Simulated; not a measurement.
# VCo3, r2SCAN: a self-consistent calculation at fixed positions

Program: an electronic-structure code (development build), plane waves with its own PAW datasets. The cell is a known structure type with other elements put in, at an estimated volume. It was generated, and needn't be a real material.

## Input

Lengths are in Å, energies in eV and positions fractional. Keys for the starting density, mixing and convergence are left out.

```yaml
crystal:
  lattice:
    - [3.549507, 0.0, 0.0]
    - [0.0, 3.549507, 0.0]
    - [0.0, 0.0, 3.549507]
  atoms:
    - { symbol: V, position: [0.0, 0.0, 0.0] }
    - { symbol: Co, position: [0.0, 0.5, 0.5] }
    - { symbol: Co, position: [0.5, 0.0, 0.5] }
    - { symbol: Co, position: [0.5, 0.5, 0.0] }
kpoints:
  mp_grid: { grid: [5, 5, 5], shift: [0.5, 0.5, 0.5] }
magnetization:
  spin_polarized: false
scf:
  occupations: { method: gaussian, width: 0.0143 }
  lower_state_search: "off"
hamiltonian:
  pseudopotentials: { kind: paw }
  xc: r2scan
basis:
  ecutwfc: 500
```

## Result

- Free energy: -18311.5455 eV per cell, -4577.8864 eV per atom (its zero depends on the PAW datasets)
- Energy extrapolated to zero smearing: -18311.5447 eV per cell
- Valence electrons: 64
- k-points at the start of the run: 10
- Spin: not polarised

Electrons near each atom are the smooth valence density's integral over a sphere (radii in Å: V 1.40, Co 1.39). The spheres may overlap, only waves up to 11 Å⁻¹ are summed, and the values aren't ionic charges.

| Atom | Electrons |
|---|---|
| V 1 | 12.58 |
| Co 2 | 17.15 |
| Co 3 | 17.15 |
| Co 4 | 17.15 |

Long-wave Fourier components of the smooth valence density, as the integral over the cell of the density times exp(-iG·r), in electrons:

| h k l | d, Å | Re | Im |
|---|---|---|---|
| 0 0 1 | 3.550 | -4.36 | 0.00 |
| 0 1 0 | 3.550 | -4.36 | 0.00 |
| 1 0 0 | 3.550 | -4.36 | 0.00 |
| 0 1 1 | 2.510 | -4.21 | 0.00 |
| 0 1 -1 | 2.510 | -4.21 | 0.00 |
| 1 0 1 | 2.510 | -4.21 | 0.00 |
| 1 0 -1 | 2.510 | -4.21 | 0.00 |
| 1 1 0 | 2.510 | -4.21 | 0.00 |
| 1 -1 0 | 2.510 | -4.21 | 0.00 |
| 1 1 1 | 2.049 | 34.9 | 0.00 |
| 1 1 -1 | 2.049 | 34.9 | 0.00 |
| 1 -1 1 | 2.049 | 34.9 | 0.00 |
| 1 -1 -1 | 2.049 | 34.9 | 0.00 |
| 0 0 2 | 1.775 | 30.4 | 0.00 |

This state isn't known to be the ground state. Spin polarisation was switched off, and a magnetic state may lie much lower.
